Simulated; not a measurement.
# Co2TbB2, PBE: a self-consistent calculation at fixed positions

Program: an electronic-structure code (development build), plane waves with its own PAW datasets. The cell matches entry 1511007 of the Crystallography Open Database, at 1.002 times its volume per atom.

## Input

Lengths are in Å, energies in eV and positions fractional. Keys for the starting density, mixing and convergence are left out.

```yaml
crystal:
  lattice:
    - [0.0, 3.559594, 0.0]
    - [3.559594, 0.0, 0.0]
    - [1.779797, 1.779797, -4.712935]
  atoms:
    - { symbol: Co, position: [0.75, 0.25, 0.5] }
    - { symbol: Co, position: [0.25, 0.75, 0.5] }
    - { symbol: Tb, position: [0.0, 0.0, 0.0] }
    - { symbol: B, position: [0.375, 0.375, 0.25] }
    - { symbol: B, position: [0.625, 0.625, 0.75] }
kpoints:
  mp_grid: { grid: [5, 5, 4], shift: [0.0, 0.0, 0.5] }
magnetization:
  spin_polarized: false
scf:
  occupations: { method: fermi_dirac }
  lower_state_search: "off"
hamiltonian:
  pseudopotentials: { kind: paw }
  xc: pbe
basis:
  ecutwfc: 420
```

## Result

- Free energy: -20504.9517 eV per cell, -4100.9903 eV per atom (its zero depends on the PAW datasets)
- Energy extrapolated to zero smearing: -20504.5341 eV per cell
- Valence electrons: 59
- k-points at the start of the run: 30
- Spin: not polarised

Electrons near each atom are the smooth valence density's integral over a sphere (radii in Å: Co 1.39, Tb 1.40, B 1.15). The spheres may overlap, only waves up to 11 Å⁻¹ are summed, and the values aren't ionic charges.

| Atom | Electrons |
|---|---|
| Co 1 | 17.20 |
| Co 2 | 17.20 |
| Tb 3 | 16.93 |
| B 4 | 2.81 |
| B 5 | 2.81 |

Long-wave Fourier components of the smooth valence density, as its integral over the cell times exp(-iG·r), in electrons:

| h k l | d, Å | Re | Im |
|---|---|---|---|
| 0 0 1 | 4.713 | -14.7 | 0.00 |
| 0 1 0 | 3.330 | 10.3 | 0.00 |
| 0 1 1 | 3.330 | 10.3 | 0.00 |
| 1 0 0 | 3.330 | 10.3 | 0.00 |
| 1 0 1 | 3.330 | 10.3 | 0.00 |
| 1 1 1 | 2.517 | -10.8 | 0.00 |
| 1 -1 0 | 2.517 | -10.8 | 0.00 |
| 0 0 2 | 2.357 | 29.2 | 0.00 |
| 0 1 2 | 2.356 | 10.5 | 0.00 |
| 0 1 -1 | 2.356 | 10.5 | 0.00 |
| 1 0 2 | 2.356 | 10.5 | 0.00 |
| 1 0 -1 | 2.356 | 10.5 | 0.00 |
| 1 1 0 | 2.220 | 29.5 | 0.00 |
| 1 1 2 | 2.220 | 29.5 | 0.00 |

This state isn't known to be the ground state.
